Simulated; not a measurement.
# CsSb, HSE06: a self-consistent calculation at fixed positions

Program: an electronic-structure code (development build), plane waves with its own PAW datasets. The cell is a known structure type with other elements put in, at an estimated volume. It was generated, and needn't be a real material.

## Input

Lengths are in Å, energies in eV and positions fractional. Keys for the starting density, mixing and convergence are left out.

```yaml
crystal:
  lattice:
    - [0.0, 3.350251, 3.350251]
    - [3.350251, 0.0, 3.350251]
    - [3.350251, 3.350251, 0.0]
  atoms:
    - { symbol: Cs, position: [0.0, 0.0, 0.0] }
    - { symbol: Sb, position: [0.5, 0.5, 0.5] }
kpoints:
  mp_grid: { grid: [3, 3, 3], shift: [0, 0, 0] }
magnetization:
  spin_polarized: false
scf:
  occupations: { method: fermi_dirac, width: 0.0147 }
hamiltonian:
  pseudopotentials: { kind: paw }
  xc: hse06
basis:
  ecutwfc: 420
```

## Result

The hybrid ran on the mesh above. Its free energy and density were then corrected to a 5×5×5 mesh, by adding the change that a PBE run showed between the two meshes.

- Free energy: -12162.4245 eV per cell, -6081.2122 eV per atom (its zero depends on the PAW datasets)
- Valence electrons: 24
- k-points at the start of the run: 4
- Spin: not polarised

Electrons near each atom are the smooth valence density's integral over a sphere (radii in Å: Cs 1.40, Sb 1.40). The spheres may overlap, only waves up to 11 Å⁻¹ are summed, and the values aren't ionic charges.

| Atom | Electrons |
|---|---|
| Cs 1 | 6.75 |
| Sb 2 | 13.05 |

Long-wave Fourier components of the smooth valence density, as its integral over the cell times exp(-iG·r), in electrons:

| h k l | d, Å | Re | Im |
|---|---|---|---|
| 0 1 0 | 3.869 | -6.16 | 0.00 |
| 1 0 0 | 3.869 | -6.16 | 0.00 |
| 1 1 1 | 3.869 | -6.16 | 0.00 |
| 0 0 1 | 3.869 | -6.16 | 0.00 |
| 0 1 1 | 3.350 | 13.3 | 0.00 |
| 1 0 1 | 3.350 | 13.3 | 0.00 |
| 1 1 0 | 3.350 | 13.3 | 0.00 |
| 1 1 2 | 2.369 | 8.57 | 0.00 |
| 1 2 1 | 2.369 | 8.57 | 0.00 |
| 1 -1 0 | 2.369 | 8.57 | 0.00 |
| 2 1 1 | 2.369 | 8.57 | 0.00 |
| 0 1 -1 | 2.369 | 8.57 | 0.00 |
| 1 0 -1 | 2.369 | 8.57 | 0.00 |
| 2 2 1 | 2.020 | -5.24 | 0.00 |

This state isn't known to be the ground state.
